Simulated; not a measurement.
# AlCu5, r2SCAN: a self-consistent calculation at fixed positions

Program: an electronic-structure code (development build), plane waves with its own PAW datasets. The cell is a known structure type with other elements put in, at an estimated volume. It was generated, and needn't be a real material.

## Input

Lengths are in Å, energies in eV and positions fractional. Keys for the starting density, mixing and convergence are left out.

```yaml
crystal:
  lattice:
    - [4.675156, 0.0, 0.0]
    - [-2.337578, 4.048808, 0.0]
    - [0.0, 0.0, 3.785368]
  atoms:
    - { symbol: Al, position: [0.0, 0.0, 0.0] }
    - { symbol: Cu, position: [0.3333, 0.6667, 0.0] }
    - { symbol: Cu, position: [0.6666, 0.3333, 0.0] }
    - { symbol: Cu, position: [0.5, 0.0, 0.5] }
    - { symbol: Cu, position: [0.5, 0.5, 0.5] }
    - { symbol: Cu, position: [0.0, 0.5, 0.5] }
kpoints:
  mp_grid: { grid: [5, 5, 5], shift: [0.0, 0.0, 0.0] }
magnetization:
  spin_polarized: false
scf:
  occupations: { method: gaussian, width: 0.0559 }
  lower_state_search: "off"
hamiltonian:
  pseudopotentials: { kind: paw }
  xc: r2scan
basis:
  ecutwfc: 500
```

## Result

- Free energy: -33695.4607 eV per cell, -5615.9101 eV per atom (its zero depends on the PAW datasets)
- Energy extrapolated to zero smearing: -33695.4559 eV per cell
- Valence electrons: 98
- k-points at the start of the run: 27
- Spin: not polarised

Electrons near each atom are the smooth valence density's integral over a sphere (radii in Å: Al 1.40, Cu 1.40). The spheres may overlap, only waves up to 11 Å⁻¹ are summed, and the values aren't ionic charges.

| Atom | Electrons |
|---|---|
| Al 1 | 1.91 |
| Cu 2 | 19.18 |
| Cu 3 | 19.18 |
| Cu 4 | 19.16 |
| Cu 5 | 19.16 |
| Cu 6 | 19.16 |

Long-wave Fourier components of the smooth valence density, as its integral over the cell times exp(-iG·r), in electrons:

| h k l | d, Å | Re | Im |
|---|---|---|---|
| 0 1 0 | 4.049 | -31.4 | 0.00 |
| 1 0 0 | 4.049 | -31.4 | -0.01 |
| 1 -1 0 | 4.049 | -31.4 | -0.01 |
| 0 0 1 | 3.785 | -14.9 | 0.00 |
| 0 1 1 | 2.765 | 0.32 | 0.00 |
| 0 1 -1 | 2.765 | 0.32 | 0.00 |
| 1 0 1 | 2.765 | 0.32 | 0.00 |
| 1 0 -1 | 2.765 | 0.32 | 0.00 |
| 1 -1 1 | 2.765 | 0.32 | 0.00 |
| 1 -1 -1 | 2.765 | 0.32 | 0.00 |
| 1 1 0 | 2.338 | 12.7 | 0.01 |
| 1 -2 0 | 2.338 | 12.7 | 0.01 |
| 2 -1 0 | 2.338 | 12.7 | 0.02 |
| 0 2 0 | 2.024 | 22.7 | 0.00 |

This state isn't known to be the ground state.
